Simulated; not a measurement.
# ZnMo, r2SCAN with spin-orbit coupling: a self-consistent calculation at fixed positions

Program: an electronic-structure code (development build), plane waves with its own PAW datasets. The cell is a crystal's, with a point defect. It was generated, and needn't be a real material.

## Input

Lengths are in Å, energies in eV and positions fractional. Keys for the starting density, mixing and convergence are left out.

```yaml
crystal:
  lattice:
    - [3.224687, -0.02421, -0.060355]
    - [-0.02421, 3.033278, 0.069435]
    - [-0.060355, 0.069435, 3.055097]
  atoms:
    - { symbol: Zn, position: [0.546308, 0.517886, 0.510172] }
    - { symbol: Mo, position: [0.039892, 0.936833, 0.037066], spin: 2, spin_axis: [-0.01975, 0.02272, 0.99955] }
kpoints:
  mp_grid: { grid: [6, 6, 6], shift: [0.5, 0.0, 0.5] }
magnetization:
  noncollinear: true
  spin_orbit: true
scf:
  occupations: { method: fermi_dirac }
hamiltonian:
  pseudopotentials: { kind: paw_fr }
  xc: r2scan
basis:
  ecutwfc: 500
```

## Result

- Free energy: -8284.2260 eV per cell, -4142.1130 eV per atom (its zero depends on the PAW datasets)
- Energy extrapolated to zero smearing: -8284.1946 eV per cell
- Valence electrons: 26
- k-points at the start of the run: 216
- Spin: spinor wavefunctions
- Total spin moment of the cell: about (0.0, 0.0, 0.0) μB

Electrons near each atom are the smooth valence density's integral over a sphere (radii in Å: Zn 1.40, Mo 1.40). The spheres may overlap, only waves up to 11 Å⁻¹ are summed, and the values aren't ionic charges. The spin moments are the program's own, under a smooth weight round each atom that overlaps its neighbours', so an atom can show some of a neighbour's spin and they needn't add up to the total.

| Atom | Electrons | Spin moment (x, y, z), μB |
|---|---|---|
| Zn 1 | 11.82 | 0.00, 0.00, 0.00 |
| Mo 2 | 12.60 | 0.00, 0.00, 0.01 |

Long-wave Fourier components of the smooth valence density, as its integral over the cell times exp(-iG·r), in electrons:

| h k l | d, Å | Re | Im |
|---|---|---|---|
| 1 0 0 | 3.223 | -0.41 | 0.47 |
| 0 0 1 | 3.051 | -0.92 | -1.28 |
| 0 1 0 | 3.031 | -1.29 | 4.01 |
| 1 0 -1 | 2.259 | 12.1 | -1.67 |
| 1 -1 0 | 2.224 | 10.9 | -4.34 |
| 0 1 1 | 2.200 | 11.8 | -0.38 |
| 1 1 0 | 2.192 | 11.3 | -1.96 |
| 1 0 1 | 2.175 | 10.7 | -4.65 |
| 0 1 -1 | 2.103 | 10.4 | 2.41 |
| 1 -1 -1 | 1.850 | -2.49 | -0.82 |
| 1 1 1 | 1.786 | -1.69 | 2.28 |
| 1 1 -1 | 1.775 | -2.21 | 3.15 |
| 1 -1 1 | 1.748 | -3.35 | -1.18 |
| 2 0 0 | 1.611 | 6.80 | -4.20 |

This state isn't known to be the ground state.
